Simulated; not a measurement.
# Na2N8Tl2Ca2, RPBE: a self-consistent calculation at fixed positions

Program: an electronic-structure code (development build), plane waves with its own PAW datasets. The cell is a known structure type with other elements put in, at an estimated volume. It was generated, and needn't be a real material.

## Input

Lengths are in Å, energies in eV and positions fractional. Keys for the starting density, mixing and convergence are left out.

```yaml
crystal:
  lattice:
    - [3.125311, 4.935965, 0.0]
    - [3.125311, -4.935965, 0.0]
    - [0.0, 0.0, -7.598879]
  atoms:
    - { symbol: Na, position: [0.5, 0.5, 0.0] }
    - { symbol: Na, position: [0.5, 0.5, 0.5] }
    - { symbol: "N", position: [0.25, 0.75, 0.44] }
    - { symbol: "N", position: [0.75, 0.25, 0.94] }
    - { symbol: "N", position: [0.75, 0.25, 0.56] }
    - { symbol: "N", position: [0.25, 0.75, 0.06] }
    - { symbol: "N", position: [0.71, 0.82, 0.75] }
    - { symbol: "N", position: [0.29, 0.18, 0.25] }
    - { symbol: "N", position: [0.82, 0.71, 0.25] }
    - { symbol: "N", position: [0.18, 0.29, 0.75] }
    - { symbol: Tl, position: [0.848, 0.152, 0.75] }
    - { symbol: Tl, position: [0.152, 0.848, 0.25] }
    - { symbol: Ca, position: [0.17, 0.83, 0.75] }
    - { symbol: Ca, position: [0.83, 0.17, 0.25] }
kpoints:
  mp_grid: { grid: [4, 4, 3], shift: [0.0, 0.0, 0.5] }
magnetization:
  spin_polarized: false
scf:
  occupations: { method: fermi_dirac }
  lower_state_search: "off"
hamiltonian:
  pseudopotentials: { kind: paw }
  xc: rpbe
basis:
  ecutwfc: 420
```

## Result

- Free energy: -32588.6470 eV per cell, -2327.7605 eV per atom (its zero depends on the PAW datasets)
- Energy extrapolated to zero smearing: -32588.5430 eV per cell
- Valence electrons: 104
- k-points at the start of the run: 14
- Spin: not polarised

Electrons near each atom are the smooth valence density's integral over a sphere (radii in Å: Na 1.40, N 1.02, Tl 1.40, Ca 1.40). The spheres may overlap, only waves up to 11 Å⁻¹ are summed, and the values aren't ionic charges.

| Atom | Electrons |
|---|---|
| Na 1 | 8.29 |
| Na 2 | 8.29 |
| N 3 | 4.89 |
| N 4 | 4.89 |
| N 5 | 4.89 |
| N 6 | 4.89 |
| N 7 | 4.89 |
| N 8 | 4.89 |
| N 9 | 4.89 |
| N 10 | 4.89 |
| Tl 11 | 13.58 |
| Tl 12 | 13.58 |
| Ca 13 | 8.36 |
| Ca 14 | 8.36 |

Long-wave Fourier components of the smooth valence density, as its integral over the cell times exp(-iG·r), in electrons:

| h k l | d, Å | Re | Im |
|---|---|---|---|
| 0 1 0 | 5.281 | 4.87 | 0.00 |
| 1 0 0 | 5.281 | 4.87 | 0.00 |
| 1 -1 0 | 4.936 | -3.04 | 0.00 |
| 0 1 1 | 4.337 | 9.05 | 0.00 |
| 0 1 -1 | 4.337 | -9.05 | 0.00 |
| 1 0 1 | 4.337 | -9.05 | 0.00 |
| 1 0 -1 | 4.337 | 9.05 | 0.00 |
| 1 -1 1 | 4.139 | -15.5 | 0.00 |
| 1 -1 -1 | 4.139 | 15.5 | 0.00 |
| 0 0 2 | 3.799 | -19.3 | 0.00 |
| 1 1 0 | 3.125 | 39.1 | 0.00 |
| 0 1 2 | 3.084 | -28.2 | 0.00 |
| 0 1 -2 | 3.084 | -28.2 | 0.00 |
| 1 0 2 | 3.084 | -28.2 | 0.00 |

This state isn't known to be the ground state.
